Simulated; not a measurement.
# Fe2Yb4S8, a composed functional: a self-consistent calculation at fixed positions

Program: an electronic-structure code (development build), plane waves with its own PAW datasets. The cell is strained, with displaced atoms. It was generated, and needn't be a real material.

## Input

Lengths are in Å, energies in eV and positions fractional. Keys for the starting density, mixing and convergence are left out.

```yaml
crystal:
  lattice:
    - [1.0e-05, 5.342536, 5.342512]
    - [5.342402, -1.1e-05, 5.342534]
    - [5.342398, 5.342554, -8.0e-06]
  atoms:
    - { symbol: Fe, position: [0.995955, 0.073546, 0.972538] }
    - { symbol: Fe, position: [0.213519, 0.26064, 0.257231] }
    - { symbol: Yb, position: [0.591237, 0.624323, 0.639641] }
    - { symbol: Yb, position: [0.156591, 0.620178, 0.61723] }
    - { symbol: Yb, position: [0.605072, 0.647643, 0.13651] }
    - { symbol: Yb, position: [0.58241, 0.136735, 0.672389] }
    - { symbol: S, position: [0.339511, 0.399437, 0.39824] }
    - { symbol: S, position: [0.385917, 0.854721, 0.835952] }
    - { symbol: S, position: [0.35963, 0.404316, 0.864427] }
    - { symbol: S, position: [0.844329, 0.384166, 0.870846] }
    - { symbol: S, position: [0.843241, 0.428938, 0.341539] }
    - { symbol: S, position: [0.858833, 0.859253, 0.888547] }
    - { symbol: S, position: [0.400268, 0.891776, 0.32434] }
    - { symbol: S, position: [0.890428, 0.873847, 0.373984] }
kpoints:
  mp_grid: { grid: [3, 3, 3], shift: [0.0, 0.0, 0.0] }
magnetization:
  spin_polarized: false
scf:
  occupations: { method: fermi_dirac, width: 0.1134 }
  lower_state_search: standard
hamiltonian:
  pseudopotentials: { kind: paw }
  xc: { exchange: r2scan, correlation: pbe }
basis:
  ecutwfc: 500
```

## Result

- Free energy: -71445.7559 eV per cell, -5103.2683 eV per atom (its zero depends on the PAW datasets)
- Energy extrapolated to zero smearing: -71445.3015 eV per cell
- Valence electrons: 176
- k-points at the start of the run: 14
- Spin: not polarised

Electrons near each atom are the smooth valence density's integral over a sphere (radii in Å: Fe 1.40, Yb 1.40, S 1.32). The spheres may overlap, only waves up to 11 Å⁻¹ are summed, and the values aren't ionic charges.

| Atom | Electrons |
|---|---|
| Fe 1 | 15.55 |
| Fe 2 | 15.28 |
| Yb 3 | 22.36 |
| Yb 4 | 22.25 |
| Yb 5 | 22.38 |
| Yb 6 | 22.07 |
| S 7 | 5.50 |
| S 8 | 5.58 |
| S 9 | 5.70 |
| S 10 | 5.71 |
| S 11 | 5.53 |
| S 12 | 5.43 |
| S 13 | 5.58 |
| S 14 | 5.27 |

Long-wave Fourier components of the smooth valence density, as its integral over the cell times exp(-iG·r), in electrons:

| h k l | d, Å | Re | Im |
|---|---|---|---|
| 0 1 0 | 6.169 | -20.4 | 13.2 |
| 0 0 1 | 6.169 | -11.3 | 21.1 |
| 1 1 1 | 6.169 | -24.3 | -12.4 |
| 1 0 0 | 6.169 | -25.0 | 4.88 |
| 1 0 1 | 5.343 | 4.73 | 0.46 |
| 1 1 0 | 5.343 | 1.07 | -8.12 |
| 0 1 1 | 5.342 | 11.9 | -4.56 |
| 0 1 -1 | 3.778 | 22.9 | -8.11 |
| 2 1 1 | 3.778 | 25.7 | 1.92 |
| 1 1 2 | 3.778 | 22.8 | -0.57 |
| 1 -1 0 | 3.778 | 23.9 | 16.5 |
| 1 2 1 | 3.778 | 21.5 | -13.4 |
| 1 0 -1 | 3.778 | 21.1 | 20.3 |
| 1 0 2 | 3.222 | 36.3 | 37.7 |

This state isn't known to be the ground state.
